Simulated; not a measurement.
# GdB2Rh3, PBE: a self-consistent calculation at fixed positions

Program: an electronic-structure code (development build), plane waves with its own PAW datasets. The cell is a known structure type with other elements put in, then strained and with its atoms displaced. It was generated, and needn't be a real material.

## Input

Lengths are in Å, energies in eV and positions fractional. Keys for the starting density, mixing and convergence are left out.

```yaml
crystal:
  lattice:
    - [5.590868, -0.00271, -0.05321]
    - [-2.797781, 4.608946, 0.027473]
    - [-0.029293, 0.000552, 3.173266]
  atoms:
    - { symbol: Gd, position: [0.020399, 0.99082, 0.009371] }
    - { symbol: B, position: [0.373995, 0.690631, 0.013059] }
    - { symbol: B, position: [0.717791, 0.341848, 0.004947] }
    - { symbol: Rh, position: [0.513518, 0.961194, 0.574435] }
    - { symbol: Rh, position: [0.461257, 0.501799, 0.476598] }
    - { symbol: Rh, position: [0.000567, 0.448905, 0.506338] }
kpoints:
  mp_grid: { grid: [4, 4, 6], shift: [0.5, 0.0, 0.5] }
magnetization:
  spin_polarized: true
scf:
  occupations: { method: gaussian, width: 0.2326 }
hamiltonian:
  pseudopotentials: { kind: paw }
  xc: pbe
basis:
  ecutwfc: 420
```

## Result

- Free energy: -28854.7793 eV per cell, -4809.1299 eV per atom (its zero depends on the PAW datasets)
- Energy extrapolated to zero smearing: -28854.7412 eV per cell
- Valence electrons: 75
- k-points at the start of the run: 48
- Spin: collinear
- Total spin moment of the cell: about 7.0 μB

Electrons near each atom are the smooth valence density's integral over a sphere (radii in Å: Gd 1.40, B 1.15, Rh 1.40). The spheres may overlap, only waves up to 11 Å⁻¹ are summed, and the values aren't ionic charges. The spin moments are the program's own, from other spheres that don't overlap.

| Atom | Electrons | Spin moment, μB |
|---|---|---|
| Gd 1 | 15.79 | 6.96 |
| B 2 | 3.48 | 0.00 |
| B 3 | 2.82 | -0.01 |
| Rh 4 | 16.89 | -0.01 |
| Rh 5 | 16.76 | -0.01 |
| Rh 6 | 16.70 | -0.01 |

Long-wave Fourier components of the smooth valence density, as its integral over the cell times exp(-iG·r), in electrons:

| h k l | d, Å | Re | Im |
|---|---|---|---|
| 1 -1 0 | 4.782 | -1.63 | 10.4 |
| 1 0 0 | 4.777 | -1.63 | -3.45 |
| 0 1 0 | 4.608 | -1.68 | 0.13 |
| 0 0 1 | 3.173 | -18.4 | 3.06 |
| 2 -1 0 | 2.795 | 2.12 | -9.78 |
| 1 -2 0 | 2.693 | 1.47 | -5.51 |
| 1 1 0 | 2.691 | 1.96 | -3.99 |
| 1 -1 -1 | 2.664 | 17.1 | -3.33 |
| 1 0 -1 | 2.663 | 17.1 | 3.74 |
| 1 -1 1 | 2.624 | 14.5 | -15.8 |
| 1 0 1 | 2.624 | 15.3 | -2.35 |
| 0 1 1 | 2.614 | 17.4 | 6.22 |
| 0 1 -1 | 2.613 | 19.1 | -3.24 |
| 2 -2 0 | 2.391 | 28.0 | -8.84 |

This state isn't known to be the ground state.
